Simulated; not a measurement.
# Re2Li2Sb2, r2SCAN: a self-consistent calculation at fixed positions

Program: an electronic-structure code (development build), plane waves with its own PAW datasets. The cell is a known structure type with other elements put in, at an estimated volume. It was generated, and needn't be a real material.

## Input

Lengths are in Å, energies in eV and positions fractional. Keys for the starting density, mixing and convergence are left out.

```yaml
crystal:
  lattice:
    - [4.280431, 0.0, 0.0]
    - [-2.140215, 3.706962, 0.0]
    - [0.0, 0.0, 6.944107]
  atoms:
    - { symbol: Re, position: [0.3333, 0.6667, 0.0] }
    - { symbol: Re, position: [0.6666, 0.3333, 0.5] }
    - { symbol: Li, position: [0.0, 0.0, 0.159] }
    - { symbol: Li, position: [0.0, 0.0, 0.659] }
    - { symbol: Sb, position: [0.3333, 0.6667, 0.391] }
    - { symbol: Sb, position: [0.6666, 0.3333, 0.891] }
kpoints:
  mp_grid: { grid: [5, 5, 3], shift: [0.0, 0.0, 0.0] }
magnetization:
  spin_polarized: false
scf:
  occupations: { method: fermi_dirac }
  lower_state_search: "off"
hamiltonian:
  pseudopotentials: { kind: paw }
  xc: r2scan
basis:
  ecutwfc: 500
```

## Result

- Free energy: -35166.7767 eV per cell, -5861.1294 eV per atom (its zero depends on the PAW datasets)
- Energy extrapolated to zero smearing: -35166.6850 eV per cell
- Valence electrons: 66
- k-points at the start of the run: 24
- Spin: not polarised

Electrons near each atom are the smooth valence density's integral over a sphere (radii in Å: Re 1.40, Li 1.40, Sb 1.40). The spheres may overlap, only waves up to 11 Å⁻¹ are summed, and the values aren't ionic charges.

| Atom | Electrons |
|---|---|
| Re 1 | 13.79 |
| Re 2 | 13.79 |
| Li 3 | 2.86 |
| Li 4 | 2.86 |
| Sb 5 | 13.47 |
| Sb 6 | 13.47 |

Long-wave Fourier components of the smooth valence density, as its integral over the cell times exp(-iG·r), in electrons:

| h k l | d, Å | Re | Im |
|---|---|---|---|
| 0 1 0 | 3.707 | -16.3 | 0.00 |
| 1 0 0 | 3.707 | -16.3 | -0.01 |
| 1 -1 0 | 3.707 | -16.3 | -0.01 |
| 0 0 2 | 3.472 | 21.5 | 15.7 |
| 0 1 1 | 3.270 | 10.5 | 2.89 |
| 0 1 -1 | 3.270 | -10.5 | 2.89 |
| 1 0 1 | 3.270 | -10.5 | -2.89 |
| 1 0 -1 | 3.270 | 10.5 | -2.89 |
| 1 -1 1 | 3.270 | 10.5 | 2.89 |
| 1 -1 -1 | 3.270 | -10.5 | 2.89 |
| 0 1 2 | 2.534 | -9.62 | -10.4 |
| 0 1 -2 | 2.534 | -9.62 | 10.4 |
| 1 0 2 | 2.534 | -9.63 | -10.5 |
| 1 0 -2 | 2.534 | -9.63 | 10.4 |

This state isn't known to be the ground state.
